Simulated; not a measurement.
# Ho4N4, PBE: a self-consistent calculation at fixed positions

Program: an electronic-structure code (development build), plane waves with its own PAW datasets. The cell is strained, with displaced atoms. It was generated, and needn't be a real material.

## Input

Lengths are in Å, energies in eV and positions fractional. Keys for the starting density, mixing and convergence are left out.

```yaml
crystal:
  lattice:
    - [-4.972845, -0.050148, 0.089592]
    - [-0.089592, -0.04602, 4.903834]
    - [2.491775, 4.958951, 2.361101]
  atoms:
    - { symbol: Ho, position: [0.961089, 0.005945, 0.960415] }
    - { symbol: Ho, position: [0.495656, 0.488039, 0.999794] }
    - { symbol: Ho, position: [0.756995, 0.743665, 0.503129] }
    - { symbol: Ho, position: [0.272423, 0.239426, 0.50628] }
    - { symbol: "N", position: [0.745381, 0.207977, 0.524778] }
    - { symbol: "N", position: [0.269453, 0.749958, 0.498886] }
    - { symbol: "N", position: [0.021891, 0.457208, 0.004435] }
    - { symbol: "N", position: [0.513245, 0.983031, 0.991428] }
kpoints:
  mp_grid: { grid: [4, 4, 4], shift: [0.5, 0.0, 0.0] }
magnetization:
  spin_polarized: false
scf:
  occupations: { method: fermi_dirac }
  lower_state_search: "off"
hamiltonian:
  pseudopotentials: { kind: paw }
  xc: pbe
basis:
  ecutwfc: 420
```

## Result

- Free energy: -46813.8335 eV per cell, -5851.7292 eV per atom (its zero depends on the PAW datasets)
- Energy extrapolated to zero smearing: -46812.6562 eV per cell
- Valence electrons: 104
- k-points at the start of the run: 32
- Spin: not polarised

Electrons near each atom are the smooth valence density's integral over a sphere (radii in Å: Ho 1.40, N 1.02). The spheres may overlap, only waves up to 11 Å⁻¹ are summed, and the values aren't ionic charges.

| Atom | Electrons |
|---|---|
| Ho 1 | 19.17 |
| Ho 2 | 19.01 |
| Ho 3 | 19.03 |
| Ho 4 | 19.07 |
| N 5 | 4.84 |
| N 6 | 4.71 |
| N 7 | 4.74 |
| N 8 | 4.76 |

Long-wave Fourier components of the smooth valence density, as its integral over the cell times exp(-iG·r), in electrons:

| h k l | d, Å | Re | Im |
|---|---|---|---|
| 0 0 1 | 4.955 | -0.46 | 6.15 |
| 1 0 -1 | 4.478 | 2.73 | -0.42 |
| 0 1 0 | 4.425 | 1.79 | -2.40 |
| 1 0 0 | 4.408 | -2.79 | 3.52 |
| 0 1 1 | 4.362 | -0.80 | 1.84 |
| 1 1 0 | 3.554 | -0.52 | 5.89 |
| 1 -1 -1 | 3.428 | 0.56 | 4.76 |
| 1 1 -1 | 2.926 | 39.9 | -0.97 |
| 1 1 1 | 2.852 | 37.6 | 4.64 |
| 1 -1 -2 | 2.821 | 38.7 | -3.37 |
| 1 -1 0 | 2.818 | 38.3 | 2.35 |
| 1 0 -2 | 2.777 | -2.65 | -3.27 |
| 0 1 -1 | 2.763 | -2.30 | -5.64 |
| 1 0 1 | 2.727 | -0.15 | 4.99 |

This state isn't known to be the ground state.
